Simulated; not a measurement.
# Si2Cu2Pr2, r2SCAN: a self-consistent calculation at fixed positions

Program: an electronic-structure code (development build), plane waves with its own PAW datasets. The cell matches entry 1542214 of the Crystallography Open Database, at 0.971 times its volume per atom.

## Input

Lengths are in Å, energies in eV and positions fractional. Keys for the starting density, mixing and convergence are left out.

```yaml
crystal:
  lattice:
    - [4.18142699, 0.0, 0.0]
    - [-2.0907135, 3.62122274, 0.0]
    - [0.0, 0.0, 7.83200489]
  atoms:
    - { symbol: Si, position: [0.3333, 0.6667, 0.75] }
    - { symbol: Si, position: [0.6666, 0.3333, 0.25] }
    - { symbol: Cu, position: [0.3333, 0.6667, 0.25], spin: 1.0 }
    - { symbol: Cu, position: [0.6666, 0.3333, 0.75], spin: 1.0 }
    - { symbol: Pr, position: [0.0, 0.0, 0.0], spin: 2.0 }
    - { symbol: Pr, position: [0.0, 0.0, 0.5], spin: 2.0 }
kpoints:
  mp_grid: { grid: [5, 5, 3], shift: [0.0, 0.0, 0.0] }
magnetization:
  spin_polarized: true
scf:
  occupations: { method: fermi_dirac, width: 0.0297 }
hamiltonian:
  pseudopotentials: { kind: paw }
  xc: r2scan
basis:
  ecutwfc: 500
```

## Result

- Free energy: -28441.9070 eV per cell, -4740.3178 eV per atom (its zero depends on the PAW datasets)
- Energy extrapolated to zero smearing: -28441.9042 eV per cell
- Valence electrons: 72
- k-points at the start of the run: 18
- Spin: collinear
- Total spin moment of the cell: about 4.2 μB

Electrons near each atom are the smooth valence density's integral over a sphere (radii in Å: Si 1.40, Cu 1.40, Pr 1.40). The spheres may overlap, only waves up to 11 Å⁻¹ are summed, and the values aren't ionic charges. The spin moments are the program's own, from other spheres that don't overlap.

| Atom | Electrons | Spin moment, μB |
|---|---|---|
| Si 1 | 3.50 | -0.04 |
| Si 2 | 3.50 | -0.04 |
| Cu 3 | 18.79 | -0.01 |
| Cu 4 | 18.79 | -0.01 |
| Pr 5 | 10.44 | 2.06 |
| Pr 6 | 10.44 | 2.06 |

Long-wave Fourier components of the smooth valence density, as its integral over the cell times exp(-iG·r), in electrons:

| h k l | d, Å | Re | Im |
|---|---|---|---|
| 0 0 2 | 3.916 | -20.9 | 0.00 |
| 0 1 0 | 3.621 | -3.36 | 0.00 |
| 1 0 0 | 3.621 | -3.37 | -0.01 |
| 1 -1 0 | 3.621 | -3.37 | -0.01 |
| 0 1 1 | 3.287 | 23.8 | 0.00 |
| 0 1 -1 | 3.287 | -23.8 | 0.00 |
| 1 0 1 | 3.287 | -23.8 | -0.01 |
| 1 0 -1 | 3.287 | 23.8 | 0.01 |
| 1 -1 1 | 3.287 | 23.8 | 0.01 |
| 1 -1 -1 | 3.287 | -23.8 | -0.01 |
| 0 1 2 | 2.659 | 23.7 | 0.00 |
| 0 1 -2 | 2.659 | 23.7 | 0.00 |
| 1 0 2 | 2.659 | 23.7 | 0.00 |
| 1 0 -2 | 2.659 | 23.7 | 0.00 |

This state isn't known to be the ground state. An open f shell has many self-consistent states, and a run often ends in a higher one.
